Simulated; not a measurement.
# CaAuBi, PBE: a self-consistent calculation at fixed positions

Program: an electronic-structure code (development build), plane waves with its own PAW datasets. The cell matches entry 1510599 of the Crystallography Open Database, at 1.022 times its volume per atom.

## Input

Lengths are in Å, energies in eV and positions fractional. Keys for the starting density, mixing and convergence are left out.

```yaml
crystal:
  lattice:
    - [0.0, 3.451042, 3.451042]
    - [3.451042, 0.0, 3.451042]
    - [3.451042, 3.451042, 0.0]
  atoms:
    - { symbol: Ca, position: [0.0, 0.0, 0.0] }
    - { symbol: Au, position: [0.25, 0.25, 0.25] }
    - { symbol: Bi, position: [0.5, 0.5, 0.5] }
kpoints:
  mp_grid: { grid: [5, 5, 5], shift: [0.0, 0.0, 0.0] }
magnetization:
  spin_polarized: false
scf:
  occupations: { method: fermi_dirac }
  lower_state_search: "off"
hamiltonian:
  pseudopotentials: { kind: paw }
  xc: pbe
basis:
  ecutwfc: 420
```

## Result

- Free energy: -27364.8991 eV per cell, -9121.6330 eV per atom (its zero depends on the PAW datasets)
- Energy extrapolated to zero smearing: -27364.8858 eV per cell
- Valence electrons: 44
- k-points at the start of the run: 10
- Spin: not polarised

Electrons near each atom are the smooth valence density's integral over a sphere (radii in Å: Ca 1.40, Au 1.40, Bi 1.40). The spheres may overlap, only waves up to 11 Å⁻¹ are summed, and the values aren't ionic charges.

| Atom | Electrons |
|---|---|
| Ca 1 | 8.48 |
| Au 2 | 17.90 |
| Bi 3 | 12.89 |

Long-wave Fourier components of the smooth valence density, as the integral over the cell of the density times exp(-iG·r), in electrons:

| h k l | d, Å | Re | Im |
|---|---|---|---|
| 0 1 0 | 3.985 | -3.33 | -14.3 |
| 1 0 0 | 3.985 | -3.33 | -14.3 |
| 0 0 1 | 3.985 | -3.33 | -14.3 |
| 1 1 1 | 3.985 | -3.33 | 14.3 |
| 1 1 0 | 3.451 | 2.20 | 0.00 |
| 0 1 1 | 3.451 | 2.20 | 0.00 |
| 1 0 1 | 3.451 | 2.20 | 0.00 |
| 0 1 -1 | 2.440 | 20.0 | 0.00 |
| 1 0 -1 | 2.440 | 20.0 | 0.00 |
| 1 2 1 | 2.440 | 20.0 | 0.00 |
| 1 -1 0 | 2.440 | 20.0 | 0.00 |
| 2 1 1 | 2.440 | 20.0 | 0.00 |
| 1 1 2 | 2.440 | 20.0 | 0.00 |
| 0 2 1 | 2.081 | -0.86 | 7.43 |

This state isn't known to be the ground state.
